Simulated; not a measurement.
# Br8Sr2, PBE: a self-consistent calculation at fixed positions

Program: an electronic-structure code (development build), plane waves with its own PAW datasets. The cell is a known structure type with other elements put in, then strained and with its atoms displaced. It was generated, and needn't be a real material.

## Input

Lengths are in Å, energies in eV and positions fractional. Keys for the starting density, mixing and convergence are left out.

```yaml
crystal:
  lattice:
    - [3.986431, 6.435932, 0.134833]
    - [-3.593237, 6.208921, -0.177411]
    - [0.267199, -0.021036, 7.000093]
  atoms:
    - { symbol: Br, position: [0.003188, 0.979497, 0.985921] }
    - { symbol: Br, position: [0.006181, 0.006642, 0.498019] }
    - { symbol: Br, position: [0.157395, 0.10573, 0.205828] }
    - { symbol: Br, position: [0.86904, 0.254689, 0.730058] }
    - { symbol: Br, position: [0.68636, 0.170944, 0.280948] }
    - { symbol: Br, position: [0.870025, 0.812149, 0.722339] }
    - { symbol: Br, position: [0.192556, 0.618612, 0.216249] }
    - { symbol: Br, position: [0.297476, 0.830637, 0.758215] }
    - { symbol: Sr, position: [0.338745, 0.318736, 0.73661] }
    - { symbol: Sr, position: [0.699452, 0.609457, 0.266424] }
kpoints:
  mp_grid: { grid: [3, 3, 3], shift: [0.0, 0.0, 0.5] }
magnetization:
  spin_polarized: false
scf:
  occupations: { method: fermi_dirac, width: 0.1162 }
  lower_state_search: "off"
hamiltonian:
  pseudopotentials: { kind: paw }
  xc: pbe
basis:
  ecutwfc: 420
```

## Result

- Free energy: -29353.4893 eV per cell, -2935.3489 eV per atom (its zero depends on the PAW datasets)
- Energy extrapolated to zero smearing: -29353.3496 eV per cell
- Valence electrons: 76
- k-points at the start of the run: 14
- Spin: not polarised

Electrons near each atom are the smooth valence density's integral over a sphere (radii in Å: Br 1.40, Sr 1.40). The spheres may overlap, only waves up to 11 Å⁻¹ are summed, and the values aren't ionic charges.

| Atom | Electrons |
|---|---|
| Br 1 | 6.34 |
| Br 2 | 6.42 |
| Br 3 | 6.17 |
| Br 4 | 6.31 |
| Br 5 | 6.11 |
| Br 6 | 6.11 |
| Br 7 | 6.04 |
| Br 8 | 6.17 |
| Sr 9 | 7.82 |
| Sr 10 | 7.84 |

Long-wave Fourier components of the smooth valence density, as its integral over the cell times exp(-iG·r), in electrons:

| h k l | d, Å | Re | Im |
|---|---|---|---|
| 0 0 1 | 6.983 | -1.28 | 0.65 |
| 1 0 0 | 6.664 | 14.1 | -1.63 |
| 1 1 0 | 6.314 | 15.3 | 0.75 |
| 0 1 0 | 6.312 | 9.82 | -1.60 |
| 1 0 1 | 4.985 | 6.59 | -2.87 |
| 0 1 -1 | 4.859 | -1.63 | -2.78 |
| 1 1 -1 | 4.707 | 5.61 | 0.08 |
| 1 0 -1 | 4.672 | -4.51 | -6.03 |
| 1 1 1 | 4.660 | -5.12 | -1.08 |
| 0 1 1 | 4.524 | 2.36 | 5.84 |
| 2 1 0 | 3.776 | 12.1 | -1.49 |
| 1 -1 0 | 3.776 | 11.0 | -3.02 |
| 1 2 0 | 3.584 | 12.2 | -3.04 |
| 0 0 2 | 3.491 | -23.7 | -2.91 |

This state isn't known to be the ground state.
